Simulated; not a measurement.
# Br2Zr2, r2SCAN: a self-consistent calculation at fixed positions

Program: an electronic-structure code (development build), plane waves with its own PAW datasets. The cell is a known structure type with other elements put in, at an estimated volume. It was generated, and needn't be a real material.

## Input

Lengths are in Å, energies in eV and positions fractional. Keys for the starting density, mixing and convergence are left out.

```yaml
crystal:
  lattice:
    - [1.75901, 3.046688, 0.0]
    - [-1.75901, 3.046688, 0.0]
    - [0.0, -2.031125, 9.168176]
  atoms:
    - { symbol: Br, position: [0.3708, 0.3708, 0.1124] }
    - { symbol: Br, position: [0.6292, 0.6292, 0.8876] }
    - { symbol: Zr, position: [0.1276, 0.1276, 0.3828] }
    - { symbol: Zr, position: [0.8724, 0.8724, 0.6172] }
kpoints:
  mp_grid: { grid: [6, 6, 2], shift: [0.0, 0.0, 0.0] }
magnetization:
  spin_polarized: false
scf:
  occupations: { method: fermi_dirac }
  lower_state_search: "off"
hamiltonian:
  pseudopotentials: { kind: paw }
  xc: r2scan
basis:
  ecutwfc: 500
```

## Result

- Free energy: -13977.5886 eV per cell, -3494.3972 eV per atom (its zero depends on the PAW datasets)
- Energy extrapolated to zero smearing: -13977.5746 eV per cell
- Valence electrons: 38
- k-points at the start of the run: 26
- Spin: not polarised

Electrons near each atom are the smooth valence density's integral over a sphere (radii in Å: Br 1.40, Zr 1.40). The spheres may overlap, only waves up to 11 Å⁻¹ are summed, and the values aren't ionic charges.

| Atom | Electrons |
|---|---|
| Br 1 | 6.08 |
| Br 2 | 6.08 |
| Zr 3 | 9.85 |
| Zr 4 | 9.85 |

Long-wave Fourier components of the smooth valence density, as its integral over the cell times exp(-iG·r), in electrons:

| h k l | d, Å | Re | Im |
|---|---|---|---|
| 0 0 1 | 9.168 | -6.50 | 0.00 |
| 0 0 2 | 4.584 | 3.44 | 0.00 |
| 0 0 3 | 3.056 | 3.50 | 0.00 |
| 0 1 0 | 3.028 | 4.20 | 0.00 |
| 1 0 0 | 3.028 | 4.20 | 0.00 |
| 1 1 -1 | 3.028 | 4.21 | 0.00 |
| 0 1 -1 | 2.975 | -0.73 | 0.00 |
| 1 0 -1 | 2.975 | -0.73 | 0.00 |
| 1 1 0 | 2.975 | -0.73 | 0.00 |
| 0 1 1 | 2.785 | -15.4 | 0.00 |
| 1 0 1 | 2.785 | -15.4 | 0.00 |
| 1 1 -2 | 2.785 | -15.4 | 0.00 |
| 0 1 -2 | 2.665 | -3.62 | 0.00 |
| 1 0 -2 | 2.665 | -3.62 | 0.00 |

This state isn't known to be the ground state.
